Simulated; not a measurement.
# Li2S2O6F2, a composed functional: a self-consistent calculation at fixed positions

Program: an electronic-structure code (development build), plane waves with its own PAW datasets. The cell is disordered. It was generated, and needn't be a real material.

## Input

Lengths are in Å, energies in eV and positions fractional. Keys for the starting density, mixing and convergence are left out.

```yaml
crystal:
  lattice:
    - [5.629645, 0.048023, 0.352732]
    - [-0.30341, 5.965856, -0.872476]
    - [0.217345, -0.999556, 5.247117]
  atoms:
    - { symbol: Li, position: [0.860739, 0.592639, 0.210007] }
    - { symbol: Li, position: [0.195513, 0.11827, 0.858826] }
    - { symbol: S, position: [0.985932, 0.266155, 0.46691] }
    - { symbol: S, position: [0.658114, 0.114748, 0.094004] }
    - { symbol: O, position: [0.666168, 0.027387, 0.592052] }
    - { symbol: O, position: [0.792351, 0.726551, 0.809175] }
    - { symbol: O, position: [0.130669, 0.669391, 0.602836] }
    - { symbol: O, position: [0.43526, 0.753335, 0.385697] }
    - { symbol: F, position: [0.443959, 0.758039, 0.774527] }
    - { symbol: F, position: [0.354677, 0.39636, 0.288995] }
    - { symbol: O, position: [0.196079, 0.910429, 0.215056] }
    - { symbol: O, position: [0.310531, 0.561407, 0.008763] }
kpoints:
  mp_grid: { grid: [3, 3, 4], shift: [0.5, 0.0, 0.5] }
magnetization:
  spin_polarized: false
scf:
  occupations: { method: gaussian, width: 0.1804 }
  lower_state_search: "off"
hamiltonian:
  pseudopotentials: { kind: paw }
  xc:
    exchange: { pbe: { weight: 1.0, kappa: 1.249, mu: 0.2757 } }
    correlation: pbesol
basis:
  ecutwfc: 420
```

## Result

- Free energy: -7305.2482 eV per cell, -608.7707 eV per atom (its zero depends on the PAW datasets)
- Energy extrapolated to zero smearing: -7305.1535 eV per cell
- Valence electrons: 68
- k-points at the start of the run: 18
- Spin: not polarised

Electrons near each atom are the smooth valence density's integral over a sphere (radii in Å: Li 1.40, S 1.32, O 0.95, F 0.96). The spheres may overlap, only waves up to 11 Å⁻¹ are summed, and the values aren't ionic charges.

| Atom | Electrons |
|---|---|
| Li 1 | 2.24 |
| Li 2 | 2.24 |
| S 3 | 4.75 |
| S 4 | 4.70 |
| O 5 | 5.21 |
| O 6 | 5.20 |
| O 7 | 5.20 |
| O 8 | 5.12 |
| F 9 | 6.46 |
| F 10 | 6.53 |
| O 11 | 5.20 |
| O 12 | 5.18 |

Long-wave Fourier components of the smooth valence density, as its integral over the cell times exp(-iG·r), in electrons:

| h k l | d, Å | Re | Im |
|---|---|---|---|
| 0 1 0 | 5.700 | -0.45 | 14.4 |
| 1 0 0 | 5.611 | -8.55 | -9.90 |
| 0 0 1 | 5.029 | -3.57 | -1.48 |
| 0 1 -1 | 4.584 | 8.86 | -2.24 |
| 1 -1 0 | 4.037 | -5.72 | 13.7 |
| 1 1 0 | 3.962 | 3.65 | 3.85 |
| 1 0 1 | 3.922 | -11.1 | -0.06 |
| 1 -1 1 | 3.730 | 1.55 | -7.81 |
| 1 0 -1 | 3.590 | 6.39 | -1.88 |
| 1 1 -1 | 3.394 | -0.73 | 7.21 |
| 0 1 1 | 3.279 | -11.3 | 3.21 |
| 0 2 -1 | 2.921 | -5.67 | 5.15 |
| 1 1 1 | 2.890 | 2.43 | -5.88 |
| 0 2 0 | 2.850 | -6.39 | -4.50 |

This state isn't known to be the ground state.
